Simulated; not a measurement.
# As3SbMg2Si2, PBE: a self-consistent calculation at fixed positions

Program: an electronic-structure code (development build), plane waves with its own PAW datasets. The cell is a crystal's, with a point defect. It was generated, and needn't be a real material.

## Input

Lengths are in Å, energies in eV and positions fractional. Keys for the starting density, mixing and convergence are left out.

```yaml
crystal:
  lattice:
    - [-0.13589, 6.069935, 0.137778]
    - [6.091491, -0.13589, 0.083616]
    - [2.904028, 2.845465, -5.31928]
  atoms:
    - { symbol: As, position: [0.389201, 0.407521, 0.709502] }
    - { symbol: Sb, position: [0.631878, 0.185538, 0.219006] }
    - { symbol: As, position: [0.911351, 0.879224, 0.734731] }
    - { symbol: As, position: [0.109782, 0.583064, 0.273031] }
    - { symbol: Mg, position: [0.495196, 0.508, 0.976894] }
    - { symbol: Mg, position: [0.235564, 0.724899, 0.500266] }
    - { symbol: Si, position: [0.023229, 0.981288, 0.982191] }
    - { symbol: Si, position: [0.727596, 0.237156, 0.508902] }
kpoints:
  mp_grid: { grid: [4, 4, 4], shift: [0.0, 0.5, 0.0] }
magnetization:
  spin_polarized: false
scf:
  occupations: { method: fermi_dirac }
  lower_state_search: "off"
hamiltonian:
  pseudopotentials: { kind: paw }
  xc: pbe
basis:
  ecutwfc: 420
```

## Result

- Free energy: -26171.1480 eV per cell, -3271.3935 eV per atom (its zero depends on the PAW datasets)
- Energy extrapolated to zero smearing: -26171.1397 eV per cell
- Valence electrons: 88
- k-points at the start of the run: 32
- Spin: not polarised

Electrons near each atom are the smooth valence density's integral over a sphere (radii in Å: As 1.40, Sb 1.40, Mg 1.40, Si 1.40). The spheres may overlap, only waves up to 11 Å⁻¹ are summed, and the values aren't ionic charges.

| Atom | Electrons |
|---|---|
| As 1 | 14.18 |
| Sb 2 | 13.34 |
| As 3 | 14.17 |
| As 4 | 14.13 |
| Mg 5 | 9.29 |
| Mg 6 | 9.29 |
| Si 7 | 3.06 |
| Si 8 | 3.28 |

Long-wave Fourier components of the smooth valence density, as its integral over the cell times exp(-iG·r), in electrons:

| h k l | d, Å | Re | Im |
|---|---|---|---|
| 0 0 1 | 5.424 | -4.12 | 2.14 |
| 1 0 0 | 5.398 | -2.92 | -7.28 |
| 0 1 0 | 5.374 | -15.1 | 3.56 |
| 0 1 1 | 5.243 | -7.11 | -3.15 |
| 1 0 1 | 5.190 | -6.11 | 8.43 |
| 1 -1 0 | 4.396 | 1.27 | -2.28 |
| 1 1 1 | 4.199 | -1.08 | 1.28 |
| 1 -1 -1 | 3.436 | 14.2 | -43.5 |
| 1 1 0 | 3.407 | 23.6 | 42.2 |
| 1 -1 1 | 3.394 | 13.2 | 40.9 |
| 1 1 2 | 3.240 | 18.6 | -36.8 |
| 1 0 -1 | 3.170 | -8.95 | 10.9 |
| 0 1 -1 | 3.149 | 3.23 | -10.7 |
| 0 1 2 | 3.070 | -7.80 | 4.44 |

This state isn't known to be the ground state.
